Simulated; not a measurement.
# V4Br4, PBE: a self-consistent calculation at fixed positions

Program: an electronic-structure code (development build), plane waves with its own PAW datasets. The cell is a known structure type with other elements put in, at an estimated volume. It was generated, and needn't be a real material.

## Input

Lengths are in Å, energies in eV and positions fractional. Keys for the starting density, mixing and convergence are left out.

```yaml
crystal:
  lattice:
    - [6.178365, 0.0, 0.0]
    - [7.0e-05, 6.193916, 0.0]
    - [-0.000812, -0.001553, 6.361576]
  atoms:
    - { symbol: V, position: [0.25296, 0.25017, 0.25282] }
    - { symbol: V, position: [0.74702, 0.75017, 0.24717] }
    - { symbol: V, position: [0.24701, 0.74982, 0.75281] }
    - { symbol: V, position: [0.75296, 0.24982, 0.7472] }
    - { symbol: Br, position: [0.50038, 0.49769, 0.99825] }
    - { symbol: Br, position: [0.49965, 0.99769, 0.50174] }
    - { symbol: Br, position: [0.99964, 0.50233, 0.49826] }
    - { symbol: Br, position: [0.00039, 0.00233, 0.00175] }
kpoints:
  mp_grid: { grid: [3, 3, 3], shift: [0.0, 0.5, 0.0] }
magnetization:
  spin_polarized: false
scf:
  occupations: { method: fermi_dirac, width: 0.013 }
  lower_state_search: "off"
hamiltonian:
  pseudopotentials: { kind: paw }
  xc: pbe
basis:
  ecutwfc: 420
```

## Result

- Free energy: -22773.6378 eV per cell, -2846.7047 eV per atom (its zero depends on the PAW datasets)
- Energy extrapolated to zero smearing: -22773.6288 eV per cell
- Valence electrons: 80
- k-points at the start of the run: 14
- Spin: not polarised

Electrons near each atom are the smooth valence density's integral over a sphere (radii in Å: V 1.40, Br 1.40). The spheres may overlap, only waves up to 11 Å⁻¹ are summed, and the values aren't ionic charges.

| Atom | Electrons |
|---|---|
| V 1 | 11.72 |
| V 2 | 11.72 |
| V 3 | 11.72 |
| V 4 | 11.72 |
| Br 5 | 6.11 |
| Br 6 | 6.11 |
| Br 7 | 6.11 |
| Br 8 | 6.11 |

Long-wave Fourier components of the smooth valence density, as its integral over the cell times exp(-iG·r), in electrons:

| h k l | d, Å | Re | Im |
|---|---|---|---|
| 0 1 -1 | 4.438 | 0.00 | 0.46 |
| 0 1 1 | 4.437 | 0.00 | 0.46 |
| 1 0 -1 | 4.432 | 0.00 | -0.57 |
| 1 0 1 | 4.432 | 0.00 | 0.57 |
| 1 1 -1 | 3.605 | 14.9 | -37.2 |
| 1 -1 1 | 3.604 | 14.9 | -37.2 |
| 1 -1 -1 | 3.604 | 14.8 | 37.2 |
| 1 1 1 | 3.604 | 14.8 | 37.2 |
| 0 0 2 | 3.181 | -22.3 | 0.00 |
| 0 2 0 | 3.097 | -22.2 | 0.00 |
| 2 0 0 | 3.089 | -22.2 | -0.01 |
| 0 1 -2 | 2.830 | 0.00 | 0.22 |
| 0 1 2 | 2.829 | 0.00 | -0.22 |
| 1 0 -2 | 2.828 | -1.13 | 0.00 |

This state isn't known to be the ground state.
